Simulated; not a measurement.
# V5Se8Bi, a composed functional: a self-consistent calculation at fixed positions

Program: an electronic-structure code (development build), plane waves with its own PAW datasets. The cell is a known structure type with other elements put in, at an estimated volume. It was generated, and needn't be a real material.

## Input

Lengths are in Å, energies in eV and positions fractional. Keys for the starting density, mixing and convergence are left out.

```yaml
crystal:
  lattice:
    - [0.0, 3.52925, 0.0]
    - [9.345546, -1.764625, 0.0]
    - [2.198143, 0.0, -8.796647]
  atoms:
    - { symbol: V, position: [0.5, 0.0, 0.5] }
    - { symbol: Se, position: [0.2583, 0.5166, 0.6582] }
    - { symbol: Se, position: [0.7417, 0.4834, 0.3418] }
    - { symbol: Se, position: [0.5849, 0.1698, 0.6849] }
    - { symbol: Se, position: [0.4151, 0.8302, 0.3151] }
    - { symbol: V, position: [0.149, 0.298, 0.5045] }
    - { symbol: V, position: [0.851, 0.702, 0.4955] }
    - { symbol: Bi, position: [0.0, 0.0, 0.0] }
    - { symbol: Se, position: [0.6595, 0.319, 0.9979] }
    - { symbol: Se, position: [0.3405, 0.681, 0.0021] }
    - { symbol: V, position: [0.79, 0.58, 0.8521] }
    - { symbol: V, position: [0.21, 0.42, 0.1479] }
    - { symbol: Se, position: [0.9278, 0.8556, 0.6822] }
    - { symbol: Se, position: [0.0722, 0.1444, 0.3178] }
kpoints:
  mp_grid: { grid: [5, 2, 2], shift: [0.5, 0.5, 0.0] }
magnetization:
  spin_polarized: false
scf:
  occupations: { method: cold, width: 0.02 }
  lower_state_search: "off"
hamiltonian:
  pseudopotentials: { kind: paw }
  xc: { exchange: r2scan, correlation: pbe }
basis:
  ecutwfc: 500
```

## Result

- Free energy: -70822.9290 eV per cell, -5058.7806 eV per atom (its zero depends on the PAW datasets)
- Energy extrapolated to zero smearing: -70822.9293 eV per cell
- Valence electrons: 208
- k-points at the start of the run: 10
- Spin: not polarised

Electrons near each atom are the smooth valence density's integral over a sphere (radii in Å: V 1.40, Se 1.40, Bi 1.40). The spheres may overlap, only waves up to 11 Å⁻¹ are summed, and the values aren't ionic charges.

| Atom | Electrons |
|---|---|
| V 1 | 12.11 |
| Se 2 | 15.15 |
| Se 3 | 15.15 |
| Se 4 | 15.13 |
| Se 5 | 15.13 |
| V 6 | 12.07 |
| V 7 | 12.07 |
| Bi 8 | 12.53 |
| Se 9 | 15.12 |
| Se 10 | 15.12 |
| V 11 | 12.05 |
| V 12 | 12.05 |
| Se 13 | 15.18 |
| Se 14 | 15.18 |

Long-wave Fourier components of the smooth valence density, as its integral over the cell times exp(-iG·r), in electrons:

| h k l | d, Å | Re | Im |
|---|---|---|---|
| 0 1 0 | 9.067 | -12.3 | 0.00 |
| 0 0 1 | 8.797 | -19.1 | 0.00 |
| 0 1 1 | 7.253 | -21.9 | 0.00 |
| 0 1 -1 | 5.664 | -5.74 | 0.00 |
| 0 2 0 | 4.533 | 3.45 | 0.00 |
| 0 2 1 | 4.498 | 16.3 | 0.00 |
| 0 0 2 | 4.398 | 15.9 | 0.00 |
| 0 1 2 | 4.398 | -8.55 | 0.00 |
| 0 2 -1 | 3.683 | -13.2 | 0.00 |
| 0 1 -2 | 3.627 | 7.37 | 0.00 |
| 0 2 2 | 3.627 | 1.24 | 0.00 |
| 1 0 0 | 3.464 | 1.84 | 0.00 |
| 1 -1 0 | 3.464 | 1.85 | 0.00 |
| 1 0 1 | 3.275 | -17.1 | 0.00 |

This state isn't known to be the ground state.
